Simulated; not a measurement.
# Sr3Pd3Hg3, PBE: a self-consistent calculation at fixed positions

Program: an electronic-structure code (development build), plane waves with its own PAW datasets. The cell is a known structure type with other elements put in, then strained and with its atoms displaced. It was generated, and needn't be a real material.

## Input

Lengths are in Å, energies in eV and positions fractional. Keys for the starting density, mixing and convergence are left out.

```yaml
crystal:
  lattice:
    - [4.020203, 6.802157, -0.053499]
    - [-3.947357, 6.760099, -0.020356]
    - [-0.016569, -0.021317, 3.84102]
  atoms:
    - { symbol: Sr, position: [0.587169, 0.41053, 0.497871] }
    - { symbol: Sr, position: [0.395092, 0.021027, 0.519192] }
    - { symbol: Sr, position: [0.992769, 0.624502, 0.495241] }
    - { symbol: Pd, position: [0.004169, 0.006608, 0.538819] }
    - { symbol: Pd, position: [0.360646, 0.300608, 0.955864] }
    - { symbol: Pd, position: [0.699479, 0.652585, 0.978782] }
    - { symbol: Hg, position: [0.251031, 0.749191, 0.986317] }
    - { symbol: Hg, position: [0.776838, 0.990058, 0.989551] }
    - { symbol: Hg, position: [0.99298, 0.235854, 0.968176] }
kpoints:
  mp_grid: { grid: [3, 3, 5], shift: [0.0, 0.5, 0.0] }
magnetization:
  spin_polarized: false
scf:
  occupations: { method: fermi_dirac }
  lower_state_search: "off"
hamiltonian:
  pseudopotentials: { kind: paw }
  xc: pbe
basis:
  ecutwfc: 420
```

## Result

- Free energy: -72995.0951 eV per cell, -8110.5661 eV per atom (its zero depends on the PAW datasets)
- Energy extrapolated to zero smearing: -72995.0350 eV per cell
- Valence electrons: 144
- k-points at the start of the run: 23
- Spin: not polarised

Electrons near each atom are the smooth valence density's integral over a sphere (radii in Å: Sr 1.40, Pd 1.40, Hg 1.40). The spheres may overlap, only waves up to 11 Å⁻¹ are summed, and the values aren't ionic charges.

| Atom | Electrons |
|---|---|
| Sr 1 | 8.12 |
| Sr 2 | 8.16 |
| Sr 3 | 8.15 |
| Pd 4 | 17.59 |
| Pd 5 | 17.31 |
| Pd 6 | 17.26 |
| Hg 7 | 18.66 |
| Hg 8 | 18.73 |
| Hg 9 | 18.76 |

Long-wave Fourier components of the smooth valence density, as its integral over the cell times exp(-iG·r), in electrons:

| h k l | d, Å | Re | Im |
|---|---|---|---|
| 1 0 0 | 6.901 | 16.4 | 2.75 |
| 0 1 0 | 6.838 | 16.7 | -1.31 |
| 1 1 0 | 6.780 | 15.2 | 1.21 |
| 1 -1 0 | 3.983 | 23.7 | 6.61 |
| 2 1 0 | 3.950 | 21.3 | -20.9 |
| 1 2 0 | 3.914 | 16.8 | 16.4 |
| 0 0 1 | 3.841 | 39.8 | 14.6 |
| 2 0 0 | 3.451 | -3.79 | 11.3 |
| 0 2 0 | 3.419 | -8.13 | -8.31 |
| 2 2 0 | 3.390 | -1.13 | -2.20 |
| 1 0 -1 | 3.374 | -6.98 | 0.96 |
| 1 1 -1 | 3.358 | -7.22 | -0.92 |
| 0 1 1 | 3.351 | -2.03 | 3.05 |
| 0 1 -1 | 3.346 | -9.39 | -2.81 |

This state isn't known to be the ground state.
